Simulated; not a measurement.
# Tm2Pb6, PBE: a self-consistent calculation at fixed positions

Program: an electronic-structure code (development build), plane waves with its own PAW datasets. The cell is strained, with displaced atoms. It was generated, and needn't be a real material.

## Input

Lengths are in Å, energies in eV and positions fractional. Keys for the starting density, mixing and convergence are left out.

```yaml
crystal:
  lattice:
    - [9.553862, -0.000924, 0.022123]
    - [-0.000462, 4.796587, -0.002621]
    - [0.011062, -0.002621, 4.811055]
  atoms:
    - { symbol: Tm, position: [0.006351, 0.01374, 0.983476], spin: 2.0 }
    - { symbol: Tm, position: [0.489908, 0.016496, 0.982475], spin: 2.0 }
    - { symbol: Pb, position: [0.009458, 0.482515, 0.496359] }
    - { symbol: Pb, position: [0.50139, 0.495902, 0.499386] }
    - { symbol: Pb, position: [0.251567, 0.014429, 0.470599] }
    - { symbol: Pb, position: [0.761647, 0.010971, 0.514093] }
    - { symbol: Pb, position: [0.247995, 0.510876, 0.014098] }
    - { symbol: Pb, position: [0.742696, 0.475521, 0.976297] }
kpoints:
  mp_grid: { grid: [2, 4, 4], shift: [0.0, 0.5, 0.5] }
magnetization:
  spin_polarized: true
scf:
  occupations: { method: fermi_dirac }
hamiltonian:
  pseudopotentials: { kind: paw }
  xc: pbe
basis:
  ecutwfc: 420
```

## Result

- Free energy: -97263.9938 eV per cell, -12157.9992 eV per atom (its zero depends on the PAW datasets)
- Energy extrapolated to zero smearing: -97263.7488 eV per cell
- Valence electrons: 130
- k-points at the start of the run: 16
- Spin: collinear
- Total spin moment of the cell: about 0.0 μB

Electrons near each atom are the smooth valence density's integral over a sphere (radii in Å: Tm 1.40, Pb 1.40). The spheres may overlap, only waves up to 11 Å⁻¹ are summed, and the values aren't ionic charges. The spin moments are the program's own, from other spheres that don't overlap.

| Atom | Electrons | Spin moment, μB |
|---|---|---|
| Tm 1 | 20.87 | 1.23 |
| Tm 2 | 20.86 | -1.24 |
| Pb 3 | 12.09 | 0.00 |
| Pb 4 | 12.07 | 0.00 |
| Pb 5 | 12.09 | 0.00 |
| Pb 6 | 12.06 | 0.00 |
| Pb 7 | 12.09 | 0.00 |
| Pb 8 | 12.07 | 0.00 |

Long-wave Fourier components of the smooth valence density, as its integral over the cell times exp(-iG·r), in electrons:

| h k l | d, Å | Re | Im |
|---|---|---|---|
| 1 0 0 | 9.554 | 0.39 | -2.97 |
| 0 0 1 | 4.811 | 17.1 | 3.47 |
| 0 1 0 | 4.797 | 17.2 | -7.71 |
| 2 0 0 | 4.777 | 17.1 | -0.02 |
| 1 0 1 | 4.305 | -5.79 | -1.89 |
| 1 0 -1 | 4.289 | 3.98 | -1.30 |
| 1 -1 0 | 4.287 | -0.66 | -0.84 |
| 1 1 0 | 4.286 | 2.83 | -1.80 |
| 0 1 -1 | 3.399 | 16.3 | -3.95 |
| 2 0 1 | 3.398 | 16.1 | 3.24 |
| 0 1 1 | 3.395 | 17.2 | 1.08 |
| 2 -1 0 | 3.385 | 16.4 | 6.56 |
| 2 1 0 | 3.384 | 16.4 | 1.99 |
| 2 0 -1 | 3.382 | 16.3 | -4.08 |

This state isn't known to be the ground state. An open f shell has many self-consistent states, and a run often ends in a higher one.
